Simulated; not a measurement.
# Mn2Rh2, RPBE: a self-consistent calculation at fixed positions

Program: an electronic-structure code (development build), plane waves with its own PAW datasets. The cell is strained, with displaced atoms. It was generated, and needn't be a real material.

## Input

Lengths are in Å, energies in eV and positions fractional. Keys for the starting density, mixing and convergence are left out.

```yaml
crystal:
  lattice:
    - [4.052147, 0.006359, 0.079687]
    - [0.006359, 3.985458, 0.066317]
    - [0.072185, 0.060073, 3.741524]
  atoms:
    - { symbol: Mn, position: [0.446949, 0.482446, 0.967439] }
    - { symbol: Rh, position: [0.033621, 0.509958, 0.550632] }
    - { symbol: Rh, position: [0.553828, 0.965611, 0.470037] }
    - { symbol: Mn, position: [0.995842, 0.962318, 0.973472] }
kpoints:
  mp_grid: { grid: [5, 5, 5], shift: [0.0, 0.5, 0.5] }
magnetization:
  spin_polarized: false
scf:
  occupations: { method: fermi_dirac }
  lower_state_search: "off"
hamiltonian:
  pseudopotentials: { kind: paw }
  xc: rpbe
basis:
  ecutwfc: 420
```

## Result

- Free energy: -20626.3084 eV per cell, -5156.5771 eV per atom (its zero depends on the PAW datasets)
- Energy extrapolated to zero smearing: -20626.1832 eV per cell
- Valence electrons: 64
- k-points at the start of the run: 63
- Spin: not polarised

Electrons near each atom are the smooth valence density's integral over a sphere (radii in Å: Mn 1.40, Rh 1.40). The spheres may overlap, only waves up to 11 Å⁻¹ are summed, and the values aren't ionic charges.

| Atom | Electrons |
|---|---|
| Mn 1 | 14.50 |
| Rh 2 | 16.30 |
| Rh 3 | 16.17 |
| Mn 4 | 14.49 |

Long-wave Fourier components of the smooth valence density, as its integral over the cell times exp(-iG·r), in electrons:

| h k l | d, Å | Re | Im |
|---|---|---|---|
| 1 0 0 | 4.050 | 1.09 | -2.05 |
| 0 1 0 | 3.984 | -0.52 | 5.09 |
| 0 0 1 | 3.738 | -1.15 | 5.90 |
| 1 1 0 | 2.843 | -1.20 | 10.9 |
| 1 -1 0 | 2.837 | 0.84 | 7.02 |
| 1 0 1 | 2.802 | 2.50 | 0.38 |
| 0 1 1 | 2.771 | -0.22 | -6.80 |
| 1 0 -1 | 2.695 | -1.25 | -8.53 |
| 0 1 -1 | 2.683 | -0.30 | 3.78 |
| 1 1 1 | 2.320 | 29.4 | 4.72 |
| 1 -1 1 | 2.264 | 30.3 | -3.27 |
| 1 -1 -1 | 2.255 | 29.6 | -6.91 |
| 1 1 -1 | 2.210 | 31.0 | 0.73 |
| 2 0 0 | 2.025 | 24.9 | -1.95 |

This state isn't known to be the ground state.
